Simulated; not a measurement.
# Pt4As8, r2SCAN with spin-orbit coupling: a self-consistent calculation at fixed positions

Program: an electronic-structure code (development build), plane waves with its own PAW datasets. The cell is strained, with displaced atoms. It was generated, and needn't be a real material.

## Input

Lengths are in Å, energies in eV and positions fractional. Keys for the starting density, mixing and convergence are left out.

```yaml
crystal:
  lattice:
    - [5.772518, -0.069557, 0.009675]
    - [-0.069557, 5.825967, -0.036551]
    - [0.009675, -0.036551, 5.820316]
  atoms:
    - { symbol: Pt, position: [0.006208, 0.996326, 0.998839] }
    - { symbol: Pt, position: [0.504097, 0.002194, 0.505865] }
    - { symbol: Pt, position: [0.49928, 0.507664, 0.992866] }
    - { symbol: Pt, position: [0.997193, 0.495193, 0.500453] }
    - { symbol: As, position: [0.378038, 0.389313, 0.374889] }
    - { symbol: As, position: [0.112455, 0.612573, 0.881112] }
    - { symbol: As, position: [0.885747, 0.121888, 0.609933] }
    - { symbol: As, position: [0.610821, 0.884543, 0.110979] }
    - { symbol: As, position: [0.616482, 0.611703, 0.609956] }
    - { symbol: As, position: [0.886406, 0.388722, 0.111183] }
    - { symbol: As, position: [0.12191, 0.882207, 0.385383] }
    - { symbol: As, position: [0.375414, 0.123008, 0.885979] }
kpoints:
  mp_grid: { grid: [3, 3, 3], shift: [0.5, 0.5, 0.0] }
magnetization:
  noncollinear: true
  spin_orbit: true
scf:
  occupations: { method: fermi_dirac }
hamiltonian:
  pseudopotentials: { kind: paw_fr }
  xc: r2scan
basis:
  ecutwfc: 500
```

## Result

- Free energy: -88945.8318 eV per cell, -7412.1526 eV per atom (its zero depends on the PAW datasets)
- Energy extrapolated to zero smearing: -88945.8313 eV per cell
- Valence electrons: 192
- k-points at the start of the run: 14
- Spin: spinor wavefunctions, with every site's spin moment under 0.01 μB

Electrons near each atom are the smooth valence density's integral over a sphere (radii in Å: Pt 1.40, As 1.40). The spheres may overlap, only waves up to 11 Å⁻¹ are summed, and the values aren't ionic charges.

| Atom | Electrons |
|---|---|
| Pt 1 | 17.48 |
| Pt 2 | 17.46 |
| Pt 3 | 17.53 |
| Pt 4 | 17.57 |
| As 5 | 14.53 |
| As 6 | 14.63 |
| As 7 | 14.60 |
| As 8 | 14.53 |
| As 9 | 14.58 |
| As 10 | 14.55 |
| As 11 | 14.52 |
| As 12 | 14.62 |

Long-wave Fourier components of the smooth valence density, as the integral over the cell of the density times exp(-iG·r), in electrons:

| h k l | d, Å | Re | Im |
|---|---|---|---|
| 0 1 0 | 5.824 | -1.69 | -0.13 |
| 0 0 1 | 5.820 | 0.27 | 0.88 |
| 1 0 0 | 5.771 | 0.63 | -1.56 |
| 1 -1 0 | 4.149 | -0.22 | 0.36 |
| 0 1 -1 | 4.143 | -0.67 | 1.08 |
| 1 0 1 | 4.104 | -0.97 | -1.31 |
| 1 0 -1 | 4.092 | 0.35 | -1.66 |
| 0 1 1 | 4.091 | 0.49 | 0.85 |
| 1 1 0 | 4.051 | -0.80 | -2.19 |
| 1 -1 1 | 3.397 | 13.8 | -0.91 |
| 1 -1 -1 | 3.361 | 12.4 | -1.04 |
| 1 1 -1 | 3.335 | 10.0 | 0.19 |
| 1 1 1 | 3.315 | 10.5 | -0.21 |
| 0 2 0 | 2.912 | 51.6 | -0.32 |

This state isn't known to be the ground state.
